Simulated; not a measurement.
# Be8Se8, PBE: a self-consistent calculation at fixed positions

Program: an electronic-structure code (development build), plane waves with its own PAW datasets. The cell is strained, with displaced atoms. It was generated, and needn't be a real material.

## Input

Lengths are in Å, energies in eV and positions fractional. Keys for the starting density, mixing and convergence are left out.

```yaml
crystal:
  lattice:
    - [-4.870313, -0.035342, 0.025712]
    - [-2.438383, 5.045049, 7.555912]
    - [2.483354, 5.105602, -2.544016]
  atoms:
    - { symbol: Be, position: [0.001731, 0.990734, 0.006884] }
    - { symbol: Be, position: [0.491133, 0.502918, 0.508134] }
    - { symbol: Be, position: [0.751438, 0.750212, 0.255084] }
    - { symbol: Be, position: [0.618625, 0.126755, 0.379566] }
    - { symbol: Be, position: [0.278376, 0.247554, 0.761514] }
    - { symbol: Be, position: [0.862668, 0.382468, 0.109921] }
    - { symbol: Be, position: [0.132037, 0.618988, 0.889971] }
    - { symbol: Be, position: [0.383526, 0.871486, 0.628064] }
    - { symbol: Se, position: [0.690755, 0.186557, 0.075801] }
    - { symbol: Se, position: [0.184202, 0.686932, 0.564909] }
    - { symbol: Se, position: [0.446405, 0.936991, 0.30008] }
    - { symbol: Se, position: [0.324882, 0.294591, 0.439336] }
    - { symbol: Se, position: [0.941389, 0.442321, 0.809586] }
    - { symbol: Se, position: [0.597016, 0.570245, 0.195089] }
    - { symbol: Se, position: [0.818804, 0.806225, 0.944659] }
    - { symbol: Se, position: [0.071114, 0.072645, 0.675218] }
kpoints:
  mp_grid: { grid: [4, 2, 3], shift: [0.0, 0.5, 0.5] }
magnetization:
  spin_polarized: false
scf:
  occupations: { method: fermi_dirac }
  lower_state_search: "off"
hamiltonian:
  pseudopotentials: { kind: paw }
  xc: pbe
basis:
  ecutwfc: 420
```

## Result

- Free energy: -44505.6126 eV per cell, -2781.6008 eV per atom (its zero depends on the PAW datasets)
- Energy extrapolated to zero smearing: -44505.6126 eV per cell
- Valence electrons: 144
- k-points at the start of the run: 12
- Spin: not polarised

Electrons near each atom are the smooth valence density's integral over a sphere (radii in Å: Be 1.31, Se 1.40). The spheres may overlap, only waves up to 11 Å⁻¹ are summed, and the values aren't ionic charges.

| Atom | Electrons |
|---|---|
| Be 1 | 2.29 |
| Be 2 | 2.24 |
| Be 3 | 2.78 |
| Be 4 | 2.73 |
| Be 5 | 2.51 |
| Be 6 | 2.36 |
| Be 7 | 2.43 |
| Be 8 | 2.27 |
| Se 9 | 15.39 |
| Se 10 | 15.40 |
| Se 11 | 15.39 |
| Se 12 | 15.40 |
| Se 13 | 15.40 |
| Se 14 | 15.41 |
| Se 15 | 15.41 |
| Se 16 | 15.34 |

Long-wave Fourier components of the smooth valence density, as its integral over the cell times exp(-iG·r), in electrons:

| h k l | d, Å | Re | Im |
|---|---|---|---|
| 0 1 0 | 9.008 | 0.71 | 0.07 |
| 0 0 1 | 5.635 | -0.86 | -2.27 |
| 0 1 1 | 5.081 | -0.45 | -0.14 |
| 0 1 -1 | 4.522 | -1.44 | 5.49 |
| 0 2 0 | 4.504 | -4.09 | -5.78 |
| 1 0 -1 | 4.416 | -4.52 | 0.11 |
| 1 1 0 | 4.367 | -5.34 | -2.08 |
| 1 1 -1 | 4.316 | -0.61 | -0.87 |
| 1 0 0 | 4.260 | 0.63 | 2.64 |
| 0 2 1 | 3.763 | 0.78 | 4.23 |
| 1 -1 -1 | 3.688 | 0.07 | 0.36 |
| 1 2 0 | 3.666 | 1.37 | 0.85 |
| 1 2 -1 | 3.519 | 0.81 | 2.05 |
| 1 -1 0 | 3.483 | -0.41 | -4.53 |

This state isn't known to be the ground state.
